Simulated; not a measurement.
# Sr4Zn4As6, r2SCAN: a self-consistent calculation at fixed positions

Program: an electronic-structure code (development build), plane waves with its own PAW datasets. The cell is strained, with displaced atoms. It was generated, and needn't be a real material.

## Input

Lengths are in Å, energies in eV and positions fractional. Keys for the starting density, mixing and convergence are left out.

```yaml
crystal:
  lattice:
    - [0.00435, 4.280524, 0.015326]
    - [7.888825, -2.132015, 0.139715]
    - [-1.179016, 2.104661, -9.954457]
  atoms:
    - { symbol: Sr, position: [0.250141, 0.902287, 0.346873] }
    - { symbol: Sr, position: [0.800896, 0.107123, 0.664923] }
    - { symbol: Sr, position: [0.432305, 0.73681, 0.934671] }
    - { symbol: Sr, position: [0.631435, 0.245451, 0.06056] }
    - { symbol: Zn, position: [0.910183, 0.755057, 0.686955] }
    - { symbol: Zn, position: [0.010743, 0.195144, 0.297151] }
    - { symbol: Zn, position: [0.443174, 0.474718, 0.646853] }
    - { symbol: Zn, position: [0.574498, 0.533304, 0.346841] }
    - { symbol: As, position: [0.102652, 0.016505, 0.865499] }
    - { symbol: As, position: [0.958247, 0.994912, 0.134053] }
    - { symbol: As, position: [0.068102, 0.483735, 0.216012] }
    - { symbol: As, position: [0.875143, 0.500135, 0.820819] }
    - { symbol: As, position: [0.438833, 0.230764, 0.474605] }
    - { symbol: As, position: [0.663055, 0.814329, 0.559412] }
kpoints:
  mp_grid: { grid: [5, 3, 2], shift: [0.5, 0.5, 0.0] }
magnetization:
  spin_polarized: false
scf:
  occupations: { method: fermi_dirac }
  lower_state_search: "off"
hamiltonian:
  pseudopotentials: { kind: paw }
  xc: r2scan
basis:
  ecutwfc: 500
```

## Result

- Free energy: -56718.4469 eV per cell, -4051.3176 eV per atom (its zero depends on the PAW datasets)
- Energy extrapolated to zero smearing: -56718.4230 eV per cell
- Valence electrons: 178
- k-points at the start of the run: 16
- Spin: not polarised

Electrons near each atom are the smooth valence density's integral over a sphere (radii in Å: Sr 1.40, Zn 1.40, As 1.40). The spheres may overlap, only waves up to 11 Å⁻¹ are summed, and the values aren't ionic charges.

| Atom | Electrons |
|---|---|
| Sr 1 | 8.13 |
| Sr 2 | 8.28 |
| Sr 3 | 8.07 |
| Sr 4 | 8.09 |
| Zn 5 | 11.71 |
| Zn 6 | 11.58 |
| Zn 7 | 11.17 |
| Zn 8 | 11.16 |
| As 9 | 14.10 |
| As 10 | 14.37 |
| As 11 | 14.22 |
| As 12 | 14.11 |
| As 13 | 14.19 |
| As 14 | 14.61 |

Long-wave Fourier components of the smooth valence density, as its integral over the cell times exp(-iG·r), in electrons:

| h k l | d, Å | Re | Im |
|---|---|---|---|
| 0 0 1 | 9.938 | -13.6 | 1.90 |
| 0 1 0 | 7.819 | 2.55 | -2.71 |
| 0 1 -1 | 6.597 | 28.2 | -0.18 |
| 0 1 1 | 5.774 | -14.3 | -1.56 |
| 0 0 2 | 4.969 | -19.3 | -1.14 |
| 0 1 -2 | 4.479 | 14.7 | 4.35 |
| 1 0 0 | 4.078 | 15.5 | 12.4 |
| 1 -1 1 | 4.065 | -4.29 | 6.65 |
| 1 -1 0 | 4.018 | 28.6 | -4.77 |
| 1 0 1 | 4.009 | 15.1 | -10.9 |
| 0 1 2 | 3.957 | 24.3 | -6.35 |
| 0 2 0 | 3.909 | 19.3 | -1.58 |
| 0 2 -1 | 3.820 | 25.0 | -0.95 |
| 1 0 -1 | 3.574 | 44.3 | 0.75 |

This state isn't known to be the ground state.
